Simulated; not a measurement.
# Pb3Ho, a composed functional: a self-consistent calculation at fixed positions

Program: an electronic-structure code (development build), plane waves with its own PAW datasets. The cell matches entry 1538903 of the Crystallography Open Database, at 0.973 times its volume per atom.

## Input

Lengths are in Å, energies in eV and positions fractional. Keys for the starting density, mixing and convergence are left out.

```yaml
crystal:
  lattice:
    - [4.756657, 0.0, 0.0]
    - [0.0, 4.756657, 0.0]
    - [0.0, 0.0, 4.756657]
  atoms:
    - { symbol: Pb, position: [0.0, 0.5, 0.5] }
    - { symbol: Pb, position: [0.5, 0.0, 0.5] }
    - { symbol: Pb, position: [0.5, 0.5, 0.0] }
    - { symbol: Ho, position: [0.0, 0.0, 0.0] }
kpoints:
  mp_grid: { grid: [4, 4, 4], shift: [0.5, 0.5, 0.5] }
magnetization:
  spin_polarized: false
scf:
  occupations: { method: methfessel_paxton, width: 0.0142 }
  lower_state_search: "off"
hamiltonian:
  pseudopotentials: { kind: paw }
  xc: { exchange: slater, correlation: pbe }
basis:
  ecutwfc: 420
```

## Result

- Free energy: -45538.1184 eV per cell, -11384.5296 eV per atom (its zero depends on the PAW datasets)
- Energy extrapolated to zero smearing: -45538.1187 eV per cell
- Valence electrons: 63
- k-points at the start of the run: 4
- Spin: not polarised

Electrons near each atom are the smooth valence density's integral over a sphere (radii in Å: Pb 1.40, Ho 1.40). The spheres may overlap, only waves up to 11 Å⁻¹ are summed, and the values aren't ionic charges.

| Atom | Electrons |
|---|---|
| Pb 1 | 12.05 |
| Pb 2 | 12.05 |
| Pb 3 | 12.05 |
| Ho 4 | 18.94 |

Long-wave Fourier components of the smooth valence density, as its integral over the cell times exp(-iG·r), in electrons:

| h k l | d, Å | Re | Im |
|---|---|---|---|
| 0 0 1 | 4.757 | 6.54 | 0.00 |
| 0 1 0 | 4.757 | 6.54 | 0.00 |
| 1 0 0 | 4.757 | 6.54 | 0.00 |
| 0 1 1 | 3.364 | 6.19 | 0.00 |
| 0 1 -1 | 3.364 | 6.19 | 0.00 |
| 1 0 1 | 3.364 | 6.19 | 0.00 |
| 1 0 -1 | 3.364 | 6.19 | 0.00 |
| 1 1 0 | 3.364 | 6.19 | 0.00 |
| 1 -1 0 | 3.364 | 6.19 | 0.00 |
| 1 1 1 | 2.746 | 32.9 | 0.00 |
| 1 1 -1 | 2.746 | 32.9 | 0.00 |
| 1 -1 1 | 2.746 | 32.9 | 0.00 |
| 1 -1 -1 | 2.746 | 32.9 | 0.00 |
| 0 0 2 | 2.378 | 28.0 | 0.00 |

This state isn't known to be the ground state.
